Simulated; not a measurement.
# CH4, r2SCAN: a self-consistent calculation at fixed positions

Program: an electronic-structure code (development build), plane waves with its own PAW datasets. The system is an isolated atom, molecule or cluster in a periodic box.

## Input

Lengths are in Å, energies in eV and positions fractional. Keys for the starting density, mixing and convergence are left out.

```yaml
crystal:
  lattice:
    - [12.91862, 0.0, 0.0]
    - [0.0, 12.808074, 0.0]
    - [0.0, 0.0, 12.586902]
  atoms:
    - { symbol: C, position: [0.485405306, 0.489598301, 0.499271089] }
    - { symbol: H, position: [0.47700364, 0.435735771, 0.556607637] }
    - { symbol: H, position: [0.480056878, 0.564264229, 0.539539007] }
    - { symbol: H, position: [0.567992846, 0.486427039, 0.470314487] }
    - { symbol: H, position: [0.432007154, 0.473755821, 0.443392363] }
kpoints:
  mp_grid: { grid: [1, 1, 1], shift: [0.0, 0.0, 0.0] }
magnetization:
  spin_polarized: false
scf:
  occupations: { method: fermi_dirac }
  lower_state_search: "off"
hamiltonian:
  pseudopotentials: { kind: paw }
  xc: r2scan
basis:
  ecutwfc: 500
```

## Result

- Free energy: -316.3319 eV per cell, -63.2664 eV per atom (its zero depends on the PAW datasets)
- Energy extrapolated to zero smearing: -316.3319 eV per cell
- Valence electrons: 8
- k-points at the start of the run: 1
- Spin: not polarised

Electrons near each atom are the smooth valence density's integral over a sphere (radii in Å: C 1.06, H 0.66). The spheres may overlap, only waves up to 11 Å⁻¹ are summed, and the values aren't ionic charges.

| Atom | Electrons |
|---|---|
| C 1 | 4.77 |
| H 2 | 1.00 |
| H 3 | 0.88 |
| H 4 | 0.83 |
| H 5 | 0.99 |

Long-wave Fourier components of the smooth valence density, as its integral over the cell times exp(-iG·r), in electrons:

| h k l | d, Å | Re | Im |
|---|---|---|---|
| 1 0 0 | 12.919 | -7.60 | -0.62 |
| 0 1 0 | 12.808 | -7.62 | -0.49 |
| 0 0 1 | 12.587 | -7.62 | 0.03 |
| 1 1 0 | 9.095 | 7.18 | 1.04 |
| 1 -1 0 | 9.095 | 7.28 | 0.12 |
| 1 0 1 | 9.015 | 7.26 | 0.51 |
| 1 0 -1 | 9.015 | 7.23 | 0.64 |
| 0 1 1 | 8.977 | 7.24 | 0.46 |
| 0 1 -1 | 8.977 | 7.29 | 0.46 |
| 1 1 1 | 7.372 | -6.84 | -0.93 |
| 1 1 -1 | 7.372 | -6.86 | -1.00 |
| 1 -1 1 | 7.372 | -6.97 | -0.08 |
| 1 -1 -1 | 7.372 | -6.91 | -0.14 |
| 2 0 0 | 6.459 | 6.50 | 1.13 |

This state isn't known to be the ground state.
